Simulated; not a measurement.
# V8Cl8O8, PBE: a self-consistent calculation at fixed positions

Program: an electronic-structure code (development build), plane waves with its own PAW datasets. The cell is strained, with displaced atoms. It was generated, and needn't be a real material.

## Input

Lengths are in Å, energies in eV and positions fractional. Keys for the starting density, mixing and convergence are left out.

```yaml
crystal:
  lattice:
    - [7.419846, 0.065822, -0.174047]
    - [0.057464, 6.681396, -0.133661]
    - [-0.182105, -0.16019, 8.383456]
  atoms:
    - { symbol: V, position: [0.006096, 0.24784, 0.119859], spin: 2.0 }
    - { symbol: V, position: [0.996649, 0.742757, 0.104825], spin: 2.0 }
    - { symbol: V, position: [0.511986, 0.248852, 0.117982], spin: 2.0 }
    - { symbol: V, position: [0.487613, 0.741775, 0.109865], spin: 2.0 }
    - { symbol: V, position: [0.23761, 0.999569, 0.875043], spin: 2.0 }
    - { symbol: V, position: [0.250016, 0.485788, 0.889047], spin: 2.0 }
    - { symbol: V, position: [0.752145, 0.003205, 0.891307], spin: 2.0 }
    - { symbol: V, position: [0.746802, 0.500886, 0.887515], spin: 2.0 }
    - { symbol: Cl, position: [0.004332, 0.998727, 0.331086], spin: 0.0 }
    - { symbol: Cl, position: [0.003303, 0.485297, 0.320298], spin: 0.0 }
    - { symbol: Cl, position: [0.496589, 0.000902, 0.323095], spin: 0.0 }
    - { symbol: Cl, position: [0.499355, 0.504844, 0.319445], spin: 0.0 }
    - { symbol: Cl, position: [0.249145, 0.254101, 0.672511], spin: 0.0 }
    - { symbol: Cl, position: [0.261544, 0.745966, 0.677172], spin: 0.0 }
    - { symbol: Cl, position: [0.759903, 0.261822, 0.657747], spin: 0.0 }
    - { symbol: Cl, position: [0.746677, 0.755573, 0.663579], spin: 0.0 }
    - { symbol: O, position: [0.999121, 0.999317, 0.958558], spin: 0.0 }
    - { symbol: O, position: [0.998606, 0.506401, 0.960057], spin: 0.0 }
    - { symbol: O, position: [0.492358, 0.015597, 0.95919], spin: 0.0 }
    - { symbol: O, position: [0.490077, 0.509968, 0.95585], spin: 0.0 }
    - { symbol: O, position: [0.250495, 0.254515, 0.049044], spin: 0.0 }
    - { symbol: O, position: [0.248878, 0.751863, 0.054807], spin: 0.0 }
    - { symbol: O, position: [0.748782, 0.254064, 0.041295], spin: 0.0 }
    - { symbol: O, position: [0.748376, 0.743722, 0.044357], spin: 0.0 }
kpoints:
  mp_grid: { grid: [3, 3, 2], shift: [0.5, 0.0, 0.0] }
magnetization:
  spin_polarized: true
scf:
  occupations: { method: gaussian, width: 0.2171 }
hamiltonian:
  pseudopotentials: { kind: paw }
  xc: pbe
basis:
  ecutwfc: 420
```

## Result

- Free energy: -36496.8152 eV per cell, -1520.7006 eV per atom (its zero depends on the PAW datasets)
- Energy extrapolated to zero smearing: -36496.6133 eV per cell
- Valence electrons: 208
- k-points at the start of the run: 10
- Spin: collinear

Electrons near each atom are the smooth valence density's integral over a sphere (radii in Å: V 1.40, Cl 1.28, O 0.95). The spheres may overlap, only waves up to 11 Å⁻¹ are summed, and the values aren't ionic charges. The spin moments are the program's own, from other spheres that don't overlap.

| Atom | Electrons | Spin moment, μB |
|---|---|---|
| V 1 | 12.52 | 1.50 |
| V 2 | 12.70 | 1.43 |
| V 3 | 12.58 | 1.46 |
| V 4 | 12.74 | 1.33 |
| V 5 | 12.40 | 1.55 |
| V 6 | 12.63 | 1.43 |
| V 7 | 12.41 | 1.53 |
| V 8 | 12.43 | 1.56 |
| Cl 9 | 6.20 | 0.00 |
| Cl 10 | 6.25 | -0.01 |
| Cl 11 | 6.22 | -0.01 |
| Cl 12 | 6.25 | -0.01 |
| Cl 13 | 6.23 | -0.01 |
| Cl 14 | 6.23 | -0.01 |
| Cl 15 | 6.18 | -0.01 |
| Cl 16 | 6.19 | -0.01 |
| O 17 | 5.78 | -0.03 |
| O 18 | 5.77 | -0.02 |
| O 19 | 5.72 | -0.04 |
| O 20 | 5.78 | -0.03 |
| O 21 | 5.73 | -0.03 |
| O 22 | 5.77 | -0.05 |
| O 23 | 5.77 | -0.04 |
| O 24 | 5.75 | -0.03 |

Long-wave Fourier components of the smooth valence density, as its integral over the cell times exp(-iG·r), in electrons:

| h k l | d, Å | Re | Im |
|---|---|---|---|
| 0 0 1 | 8.372 | 92.9 | -1.22 |
| 1 0 0 | 7.414 | 0.67 | -1.16 |
| 0 1 0 | 6.677 | -1.79 | -1.49 |
| 1 0 -1 | 5.678 | 0.23 | -1.14 |
| 1 0 1 | 5.431 | 0.60 | 0.01 |
| 0 1 -1 | 5.321 | -1.01 | -0.27 |
| 0 1 1 | 5.125 | -2.50 | 1.36 |
| 1 1 0 | 5.002 | 1.48 | -1.24 |
| 1 -1 0 | 4.922 | 1.13 | 0.73 |
| 1 1 -1 | 4.410 | 0.35 | 2.33 |
| 1 -1 -1 | 4.245 | -0.26 | -2.79 |
| 1 -1 1 | 4.241 | 1.39 | 1.35 |
| 1 1 1 | 4.186 | 1.11 | 1.65 |
| 0 0 2 | 4.186 | 24.4 | -2.41 |

This state isn't known to be the ground state.
